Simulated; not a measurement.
# Sr2H6SnO6, LDA: a self-consistent calculation at fixed positions

Program: an electronic-structure code (development build), plane waves with its own PAW datasets. The cell is disordered. It was generated, and needn't be a real material.

## Input

Lengths are in Å, energies in eV and positions fractional. Keys for the starting density, mixing and convergence are left out.

```yaml
crystal:
  lattice:
    - [6.220478, -0.050922, -0.910694]
    - [0.233462, 5.485092, -1.416315]
    - [0.855442, -0.996162, 5.422771]
  atoms:
    - { symbol: Sr, position: [0.148738, 0.52961, 0.54555] }
    - { symbol: Sr, position: [0.578982, 0.98698, 0.270911] }
    - { symbol: H, position: [0.329766, 0.185271, 0.02593] }
    - { symbol: H, position: [0.944758, 0.741141, 0.043116] }
    - { symbol: H, position: [0.777558, 0.778948, 0.661091] }
    - { symbol: H, position: [0.933934, 0.123683, 0.154608] }
    - { symbol: H, position: [0.041871, 0.890058, 0.390196] }
    - { symbol: H, position: [0.725765, 0.513194, 0.0139] }
    - { symbol: Sn, position: [0.910091, 0.151456, 0.778205] }
    - { symbol: O, position: [0.207159, 0.702229, 0.142508] }
    - { symbol: O, position: [0.496493, 0.00334, 0.777364] }
    - { symbol: O, position: [0.579765, 0.620583, 0.495197] }
    - { symbol: O, position: [0.438827, 0.441916, 0.027469] }
    - { symbol: O, position: [0.166158, 0.970529, 0.023503] }
    - { symbol: O, position: [0.787085, 0.399518, 0.23545] }
kpoints:
  mp_grid: { grid: [3, 4, 4], shift: [0.0, 0.0, 0.5] }
magnetization:
  spin_polarized: false
scf:
  occupations: { method: fermi_dirac, width: 0.1101 }
  lower_state_search: "off"
hamiltonian:
  pseudopotentials: { kind: paw }
  xc: lda
basis:
  ecutwfc: 420
```

## Result

- Free energy: -16177.6788 eV per cell, -1078.5119 eV per atom (its zero depends on the PAW datasets)
- Energy extrapolated to zero smearing: -16177.5996 eV per cell
- Valence electrons: 76
- k-points at the start of the run: 24
- Spin: not polarised

Electrons near each atom are the smooth valence density's integral over a sphere (radii in Å: Sr 1.40, H 0.66, Sn 1.40, O 0.95). The spheres may overlap, only waves up to 11 Å⁻¹ are summed, and the values aren't ionic charges.

| Atom | Electrons |
|---|---|
| Sr 1 | 7.96 |
| Sr 2 | 7.97 |
| H 3 | 0.45 |
| H 4 | 0.47 |
| H 5 | 0.49 |
| H 6 | 0.49 |
| H 7 | 0.51 |
| H 8 | 0.45 |
| Sn 9 | 12.16 |
| O 10 | 5.32 |
| O 11 | 5.33 |
| O 12 | 5.30 |
| O 13 | 5.30 |
| O 14 | 5.40 |
| O 15 | 5.40 |

Long-wave Fourier components of the smooth valence density, as its integral over the cell times exp(-iG·r), in electrons:

| h k l | d, Å | Re | Im |
|---|---|---|---|
| 1 0 0 | 6.266 | -0.31 | 0.96 |
| 0 1 0 | 5.156 | 3.16 | -1.47 |
| 0 0 1 | 5.086 | 6.04 | -1.02 |
| 0 1 -1 | 4.718 | 0.53 | -13.4 |
| 1 1 0 | 4.150 | 10.4 | -2.62 |
| 1 0 1 | 4.038 | -0.04 | 1.22 |
| 1 0 -1 | 3.865 | 2.19 | -12.4 |
| 1 -1 0 | 3.832 | -8.89 | 8.39 |
| 1 1 -1 | 3.830 | 9.38 | -1.70 |
| 1 -1 1 | 3.711 | -8.46 | -3.89 |
| 2 0 0 | 3.133 | 5.10 | -4.59 |
| 0 1 1 | 3.048 | 14.1 | 3.11 |
| 1 1 1 | 2.825 | 10.1 | -0.17 |
| 0 2 -1 | 2.813 | -10.3 | 7.41 |

This state isn't known to be the ground state.
